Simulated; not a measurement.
# Ru4Ti2, a composed functional: a self-consistent calculation at fixed positions

Program: an electronic-structure code (development build), plane waves with its own PAW datasets. The cell is a known structure type with other elements put in, then strained and with its atoms displaced. It was generated, and needn't be a real material.

## Input

Lengths are in Å, energies in eV and positions fractional. Keys for the starting density, mixing and convergence are left out.

```yaml
crystal:
  lattice:
    - [0.037157, 3.482644, 3.529908]
    - [3.66597, -0.03154, 3.598605]
    - [3.628095, 3.513466, 0.006335]
  atoms:
    - { symbol: Ru, position: [0.621479, 0.609135, 0.644566] }
    - { symbol: Ru, position: [0.111154, 0.629612, 0.630572] }
    - { symbol: Ru, position: [0.622213, 0.633204, 0.124661] }
    - { symbol: Ru, position: [0.62384, 0.122793, 0.614542] }
    - { symbol: Ti, position: [0.984188, 0.974083, 0.03691] }
    - { symbol: Ti, position: [0.256684, 0.271392, 0.243256] }
kpoints:
  mp_grid: { grid: [5, 4, 5], shift: [0.5, 0.5, 0.5] }
magnetization:
  spin_polarized: false
scf:
  occupations: { method: fermi_dirac, width: 0.1243 }
  lower_state_search: "off"
hamiltonian:
  pseudopotentials: { kind: paw }
  xc: { exchange: { rpw86: 0.22, b88: 0.78 }, correlation: pbesol }
basis:
  ecutwfc: 420
```

## Result

- Free energy: -28662.2884 eV per cell, -4777.0481 eV per atom (its zero depends on the PAW datasets)
- Energy extrapolated to zero smearing: -28662.1107 eV per cell
- Valence electrons: 88
- k-points at the start of the run: 50
- Spin: not polarised

Electrons near each atom are the smooth valence density's integral over a sphere (radii in Å: Ru 1.40, Ti 1.40). The spheres may overlap, only waves up to 11 Å⁻¹ are summed, and the values aren't ionic charges.

| Atom | Electrons |
|---|---|
| Ru 1 | 15.57 |
| Ru 2 | 15.60 |
| Ru 3 | 15.58 |
| Ru 4 | 15.52 |
| Ti 5 | 10.84 |
| Ti 6 | 10.83 |

Long-wave Fourier components of the smooth valence density, as its integral over the cell times exp(-iG·r), in electrons:

| h k l | d, Å | Re | Im |
|---|---|---|---|
| 0 1 0 | 4.172 | -9.49 | 9.62 |
| 1 1 1 | 4.122 | -6.20 | -8.58 |
| 0 0 1 | 4.114 | -7.09 | 6.77 |
| 1 0 0 | 4.066 | -8.18 | 9.33 |
| 0 1 1 | 3.628 | -1.31 | 0.18 |
| 1 1 0 | 3.560 | -0.06 | 3.68 |
| 1 0 1 | 3.513 | -1.17 | -1.04 |
| 1 2 1 | 2.568 | 12.3 | -2.86 |
| 1 1 2 | 2.524 | 12.2 | 0.55 |
| 1 -1 0 | 2.524 | 12.3 | -0.78 |
| 0 1 -1 | 2.523 | 11.6 | 4.00 |
| 1 0 -1 | 2.515 | 11.9 | 1.08 |
| 2 1 1 | 2.479 | 12.0 | -0.71 |
| 0 2 1 | 2.194 | 15.1 | 16.0 |

This state isn't known to be the ground state.
